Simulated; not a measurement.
# SbH3, r2SCAN: a self-consistent calculation at fixed positions

Program: an electronic-structure code (development build), plane waves with its own PAW datasets. The system is an isolated atom, molecule or cluster in a periodic box.

## Input

Lengths are in Å, energies in eV and positions fractional. Keys for the starting density, mixing and convergence are left out.

```yaml
crystal:
  lattice:
    - [12.679081, 0.0, 0.0]
    - [0.0, 12.679081, 0.0]
    - [0.0, 0.0, 12.679081]
  atoms:
    - { symbol: Sb, position: [0.5, 0.5, 0.5] }
    - { symbol: H, position: [0.622604275, 0.5, 0.5] }
    - { symbol: H, position: [0.438697862, 0.606178417, 0.5] }
    - { symbol: H, position: [0.438697862, 0.393821583, 0.5] }
kpoints:
  mp_grid: { grid: [1, 1, 1], shift: [0.0, 0.0, 0.0] }
magnetization:
  spin_polarized: false
scf:
  occupations: { method: gaussian, width: 0.0399 }
  lower_state_search: "off"
hamiltonian:
  pseudopotentials: { kind: paw }
  xc: r2scan
basis:
  ecutwfc: 500
```

## Result

- Free energy: -6543.6659 eV per cell, -1635.9165 eV per atom (its zero depends on the PAW datasets)
- Energy extrapolated to zero smearing: -6543.6659 eV per cell
- Valence electrons: 18
- k-points at the start of the run: 1
- Spin: not polarised

Electrons near each atom are the smooth valence density's integral over a sphere (radii in Å: Sb 1.40, H 0.66). The spheres may overlap, only waves up to 11 Å⁻¹ are summed, and the values aren't ionic charges.

| Atom | Electrons |
|---|---|
| Sb 1 | 13.68 |
| H 2 | 0.71 |
| H 3 | 0.71 |
| H 4 | 0.71 |

Long-wave Fourier components of the smooth valence density, as its integral over the cell times exp(-iG·r), in electrons:

| h k l | d, Å | Re | Im |
|---|---|---|---|
| 0 0 1 | 12.679 | -17.3 | 0.00 |
| 0 1 0 | 12.679 | -17.0 | 0.00 |
| 1 0 0 | 12.679 | -17.0 | -0.05 |
| 0 1 1 | 8.966 | 16.3 | 0.00 |
| 0 1 -1 | 8.966 | 16.3 | 0.00 |
| 1 0 1 | 8.966 | 16.3 | 0.05 |
| 1 0 -1 | 8.966 | 16.3 | 0.05 |
| 1 1 0 | 8.966 | 16.1 | -0.10 |
| 1 -1 0 | 8.966 | 16.1 | -0.10 |
| 1 1 1 | 7.320 | -15.5 | 0.09 |
| 1 1 -1 | 7.320 | -15.5 | 0.09 |
| 1 -1 1 | 7.320 | -15.5 | 0.09 |
| 1 -1 -1 | 7.320 | -15.5 | 0.09 |
| 0 0 2 | 6.340 | 15.4 | 0.00 |

This state isn't known to be the ground state.
